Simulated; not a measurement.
# Zr4Pd12, a composed functional: a self-consistent calculation at fixed positions

Program: an electronic-structure code (development build), plane waves with its own PAW datasets. The cell matches entry 1523504 of the Crystallography Open Database, at 1.031 times its volume per atom.

## Input

Lengths are in Å, energies in eV and positions fractional. Keys for the starting density, mixing and convergence are left out.

```yaml
crystal:
  lattice:
    - [2.834455, 4.909416, 0.0]
    - [-2.834455, 4.909416, 0.0]
    - [0.0, 0.0, 9.32865]
  atoms:
    - { symbol: Zr, position: [0.0, 0.0, 0.0] }
    - { symbol: Zr, position: [0.0, 0.0, 0.5] }
    - { symbol: Zr, position: [0.3333, 0.3334, 0.25] }
    - { symbol: Zr, position: [0.6666, 0.6667, 0.75] }
    - { symbol: Pd, position: [0.833, 0.833, 0.25] }
    - { symbol: Pd, position: [0.167, 0.666, 0.75] }
    - { symbol: Pd, position: [0.334, 0.833, 0.25] }
    - { symbol: Pd, position: [0.167, 0.167, 0.75] }
    - { symbol: Pd, position: [0.833, 0.334, 0.25] }
    - { symbol: Pd, position: [0.666, 0.167, 0.75] }
    - { symbol: Pd, position: [0.5, 0.5, 0.0] }
    - { symbol: Pd, position: [0.5, 0.0, 0.5] }
    - { symbol: Pd, position: [0.0, 0.5, 0.0] }
    - { symbol: Pd, position: [0.5, 0.5, 0.5] }
    - { symbol: Pd, position: [0.5, 0.0, 0.0] }
    - { symbol: Pd, position: [0.0, 0.5, 0.5] }
kpoints:
  mp_grid: { grid: [4, 4, 2], shift: [0.0, 0.0, 0.5] }
magnetization:
  spin_polarized: false
scf:
  occupations: { method: fermi_dirac }
  lower_state_search: "off"
hamiltonian:
  pseudopotentials: { kind: paw }
  xc: { exchange: r2scan, correlation: pbesol }
basis:
  ecutwfc: 500
```

## Result

- Free energy: -100749.1871 eV per cell, -6296.8242 eV per atom (its zero depends on the PAW datasets)
- Energy extrapolated to zero smearing: -100749.1366 eV per cell
- Valence electrons: 264
- k-points at the start of the run: 7
- Spin: not polarised

Electrons near each atom are the smooth valence density's integral over a sphere (radii in Å: Zr 1.40, Pd 1.40). The spheres may overlap, only waves up to 11 Å⁻¹ are summed, and the values aren't ionic charges.

| Atom | Electrons |
|---|---|
| Zr 1 | 10.00 |
| Zr 2 | 10.00 |
| Zr 3 | 10.00 |
| Zr 4 | 10.00 |
| Pd 5 | 17.47 |
| Pd 6 | 17.47 |
| Pd 7 | 17.47 |
| Pd 8 | 17.47 |
| Pd 9 | 17.47 |
| Pd 10 | 17.47 |
| Pd 11 | 17.47 |
| Pd 12 | 17.47 |
| Pd 13 | 17.47 |
| Pd 14 | 17.47 |
| Pd 15 | 17.47 |
| Pd 16 | 17.47 |

Long-wave Fourier components of the smooth valence density, as its integral over the cell times exp(-iG·r), in electrons:

| h k l | d, Å | Re | Im |
|---|---|---|---|
| 0 1 0 | 4.909 | -6.50 | 0.00 |
| 1 0 0 | 4.909 | -6.50 | 0.00 |
| 1 1 0 | 4.909 | -6.50 | 0.00 |
| 0 1 1 | 4.345 | 11.1 | 0.00 |
| 0 1 -1 | 4.345 | -11.1 | 0.00 |
| 1 0 1 | 4.345 | 11.1 | 0.00 |
| 1 0 -1 | 4.345 | -11.1 | 0.00 |
| 1 1 1 | 4.345 | -11.1 | 0.00 |
| 1 1 -1 | 4.345 | 11.1 | 0.00 |
| 0 1 2 | 3.381 | -18.2 | 0.00 |
| 0 1 -2 | 3.381 | -18.2 | 0.00 |
| 1 0 2 | 3.381 | -18.2 | 0.00 |
| 1 0 -2 | 3.381 | -18.2 | 0.00 |
| 1 1 2 | 3.381 | -18.2 | 0.00 |

This state isn't known to be the ground state.
